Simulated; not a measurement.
# ReTmO6Ba2, a composed functional: a self-consistent calculation at fixed positions

Program: an electronic-structure code (development build), plane waves with its own PAW datasets. The cell is strained, with displaced atoms. It was generated, and needn't be a real material.

## Input

Lengths are in Å, energies in eV and positions fractional. Keys for the starting density, mixing and convergence are left out.

```yaml
crystal:
  lattice:
    - [0.128505, 4.268834, 4.119224]
    - [4.233344, 0.034832, 4.212897]
    - [4.282189, 4.411353, -0.014014]
  atoms:
    - { symbol: Re, position: [0.006305, 0.989795, 0.00217] }
    - { symbol: Tm, position: [0.502948, 0.500111, 0.505529] }
    - { symbol: O, position: [0.7564, 0.241154, 0.251145] }
    - { symbol: O, position: [0.25269, 0.745762, 0.257782] }
    - { symbol: O, position: [0.239009, 0.756319, 0.748525] }
    - { symbol: O, position: [0.754343, 0.245094, 0.759341] }
    - { symbol: O, position: [0.249406, 0.255534, 0.746739] }
    - { symbol: O, position: [0.742689, 0.756532, 0.251183] }
    - { symbol: Ba, position: [0.241669, 0.257539, 0.244615] }
    - { symbol: Ba, position: [0.752904, 0.747702, 0.752931] }
kpoints:
  mp_grid: { grid: [4, 4, 4], shift: [0.5, 0.5, 0.5] }
magnetization:
  spin_polarized: false
scf:
  occupations: { method: fermi_dirac, width: 0.109 }
  lower_state_search: "off"
hamiltonian:
  pseudopotentials: { kind: paw }
  xc: { exchange: rpbe, correlation: pbe }
basis:
  ecutwfc: 420
```

## Result

- Free energy: -39146.3434 eV per cell, -3914.6343 eV per atom (its zero depends on the PAW datasets)
- Energy extrapolated to zero smearing: -39146.1056 eV per cell
- Valence electrons: 94
- k-points at the start of the run: 32
- Spin: not polarised

Electrons near each atom are the smooth valence density's integral over a sphere (radii in Å: Re 1.40, Tm 1.40, O 0.95, Ba 1.40). The spheres may overlap, only waves up to 11 Å⁻¹ are summed, and the values aren't ionic charges.

| Atom | Electrons |
|---|---|
| Re 1 | 13.53 |
| Tm 2 | 21.51 |
| O 3 | 5.66 |
| O 4 | 5.64 |
| O 5 | 5.69 |
| O 6 | 5.64 |
| O 7 | 5.67 |
| O 8 | 5.69 |
| Ba 9 | 7.37 |
| Ba 10 | 7.38 |

Long-wave Fourier components of the smooth valence density, as its integral over the cell times exp(-iG·r), in electrons:

| h k l | d, Å | Re | Im |
|---|---|---|---|
| 0 0 1 | 4.957 | -7.77 | 0.51 |
| 1 1 1 | 4.939 | -8.41 | 1.12 |
| 0 1 0 | 4.886 | -7.75 | 0.72 |
| 1 0 0 | 4.743 | -7.08 | -0.07 |
| 1 0 1 | 4.319 | 28.6 | -0.54 |
| 0 1 1 | 4.190 | 28.5 | -0.72 |
| 1 1 0 | 4.171 | 28.5 | 0.34 |
| 1 1 2 | 3.072 | 22.1 | -0.62 |
| 0 1 -1 | 3.040 | 21.9 | 0.72 |
| 1 2 1 | 2.986 | 21.4 | -0.36 |
| 2 1 1 | 2.962 | 21.2 | -0.40 |
| 1 -1 0 | 2.946 | 21.1 | 0.08 |
| 1 0 -1 | 2.927 | 21.0 | 0.11 |
| 1 0 2 | 2.634 | -8.76 | 0.80 |

This state isn't known to be the ground state.
